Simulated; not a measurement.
# TlPr3, PBE with spin-orbit coupling: a self-consistent calculation at fixed positions

Program: an electronic-structure code (development build), plane waves with its own PAW datasets. The cell matches entry 1538090 of the Crystallography Open Database, at 0.966 times its volume per atom.

## Input

Lengths are in Å, energies in eV and positions fractional. Keys for the starting density, mixing and convergence are left out.

```yaml
crystal:
  lattice:
    - [4.95170023, 0.0, 0.0]
    - [0.0, 4.95170023, 0.0]
    - [0.0, 0.0, 4.95170023]
  atoms:
    - { symbol: Tl, position: [0.0, 0.0, 0.0] }
    - { symbol: Pr, position: [0.0, 0.5, 0.5], spin: 2, spin_axis: [0.0, 0.0, 1.0] }
    - { symbol: Pr, position: [0.5, 0.0, 0.5], spin: 2, spin_axis: [0.0, 0.0, 1.0] }
    - { symbol: Pr, position: [0.5, 0.5, 0.0], spin: 2, spin_axis: [0.0, 0.0, 1.0] }
kpoints:
  mp_grid: { grid: [4, 4, 4], shift: [0.0, 0.0, 0.0] }
magnetization:
  noncollinear: true
  spin_orbit: true
scf:
  occupations: { method: fermi_dirac, width: 0.0369 }
hamiltonian:
  pseudopotentials: { kind: paw_fr }
  xc: pbe
basis:
  ecutwfc: 420
```

## Result

- Free energy: -32304.0548 eV per cell, -8076.0137 eV per atom (its zero depends on the PAW datasets)
- Energy extrapolated to zero smearing: -32304.0143 eV per cell
- Valence electrons: 52
- k-points at the start of the run: 18
- Spin: spinor wavefunctions
- Total spin moment of the cell: about (0.0, 0.0, 7.7) μB

Electrons near each atom are the smooth valence density's integral over a sphere (radii in Å: Tl 1.40, Pr 1.40). The spheres may overlap, only waves up to 11 Å⁻¹ are summed, and the values aren't ionic charges. The spin moments are the program's own, under a smooth weight round each atom that overlaps its neighbours', so an atom can show some of a neighbour's spin and they needn't add up to the total.

| Atom | Electrons | Spin moment (x, y, z), μB |
|---|---|---|
| Tl 1 | 11.42 | 0.00, 0.00, -0.02 |
| Pr 2 | 10.52 | 0.00, 0.00, 2.02 |
| Pr 3 | 10.52 | 0.00, 0.00, 2.02 |
| Pr 4 | 10.52 | 0.00, 0.00, 2.04 |

Long-wave Fourier components of the smooth valence density, as its integral over the cell times exp(-iG·r), in electrons:

| h k l | d, Å | Re | Im |
|---|---|---|---|
| 0 0 1 | 4.952 | 0.93 | 0.00 |
| 0 1 0 | 4.952 | 0.92 | 0.00 |
| 1 0 0 | 4.952 | 0.92 | 0.00 |
| 0 1 1 | 3.501 | 1.34 | 0.00 |
| 0 1 -1 | 3.501 | 1.34 | 0.00 |
| 1 0 1 | 3.501 | 1.34 | 0.00 |
| 1 0 -1 | 3.501 | 1.34 | 0.00 |
| 1 1 0 | 3.501 | 1.34 | 0.00 |
| 1 -1 0 | 3.501 | 1.34 | 0.00 |
| 1 1 1 | 2.859 | 22.2 | 0.00 |
| 1 1 -1 | 2.859 | 22.2 | 0.00 |
| 1 -1 1 | 2.859 | 22.2 | 0.00 |
| 1 -1 -1 | 2.859 | 22.2 | 0.00 |
| 0 0 2 | 2.476 | 17.7 | 0.00 |

A later search on this cell and these settings reached a state 10 meV per atom lower, so the state above isn't the ground state. An open f shell has many self-consistent states, and a run often ends in a higher one.
